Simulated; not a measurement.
# Mn2As2Bi, a composed functional: a self-consistent calculation at fixed positions

Program: an electronic-structure code (development build), plane waves with its own PAW datasets. The cell is a known structure type with other elements put in, then strained and with its atoms displaced. It was generated, and needn't be a real material.

## Input

Lengths are in Å, energies in eV and positions fractional. Keys for the starting density, mixing and convergence are left out.

```yaml
crystal:
  lattice:
    - [4.410863, -0.012015, 0.005129]
    - [-2.215837, 3.846356, -0.004651]
    - [0.008224, -0.003863, 7.058353]
  atoms:
    - { symbol: Mn, position: [0.328578, 0.664946, 0.365844] }
    - { symbol: Mn, position: [0.652772, 0.333761, 0.631019] }
    - { symbol: As, position: [0.348304, 0.66734, 0.773665] }
    - { symbol: As, position: [0.668895, 0.350177, 0.231502] }
    - { symbol: Bi, position: [0.988957, 0.975222, 0.010946] }
kpoints:
  mp_grid: { grid: [5, 5, 3], shift: [0.0, 0.5, 0.0] }
magnetization:
  spin_polarized: false
scf:
  occupations: { method: fermi_dirac }
  lower_state_search: "off"
hamiltonian:
  pseudopotentials: { kind: paw }
  xc: { exchange: rpbe, correlation: pbe }
basis:
  ecutwfc: 420
```

## Result

- Free energy: -29938.5799 eV per cell, -5987.7160 eV per atom (its zero depends on the PAW datasets)
- Energy extrapolated to zero smearing: -29938.3714 eV per cell
- Valence electrons: 75
- k-points at the start of the run: 38
- Spin: not polarised

Electrons near each atom are the smooth valence density's integral over a sphere (radii in Å: Mn 1.40, As 1.40, Bi 1.40). The spheres may overlap, only waves up to 11 Å⁻¹ are summed, and the values aren't ionic charges.

| Atom | Electrons |
|---|---|
| Mn 1 | 13.98 |
| Mn 2 | 13.96 |
| As 3 | 13.93 |
| As 4 | 13.98 |
| Bi 5 | 12.68 |

Long-wave Fourier components of the smooth valence density, as its integral over the cell times exp(-iG·r), in electrons:

| h k l | d, Å | Re | Im |
|---|---|---|---|
| 0 0 1 | 7.058 | -2.06 | -1.13 |
| 0 1 0 | 3.840 | -14.7 | 2.16 |
| 1 -1 0 | 3.834 | -10.9 | -1.45 |
| 1 0 0 | 3.816 | -14.8 | 0.60 |
| 0 0 2 | 3.529 | -14.4 | -0.60 |
| 0 1 -1 | 3.375 | 18.4 | 1.34 |
| 1 -1 1 | 3.373 | 9.47 | 0.34 |
| 0 1 1 | 3.372 | 11.0 | 2.47 |
| 1 -1 -1 | 3.365 | 19.4 | -0.18 |
| 1 0 1 | 3.359 | 19.1 | -1.58 |
| 1 0 -1 | 3.355 | 10.8 | 3.01 |
| 0 1 -2 | 2.600 | 36.8 | 1.35 |
| 1 -1 2 | 2.600 | -6.17 | -2.74 |
| 0 1 2 | 2.597 | -3.09 | -0.74 |

This state isn't known to be the ground state.
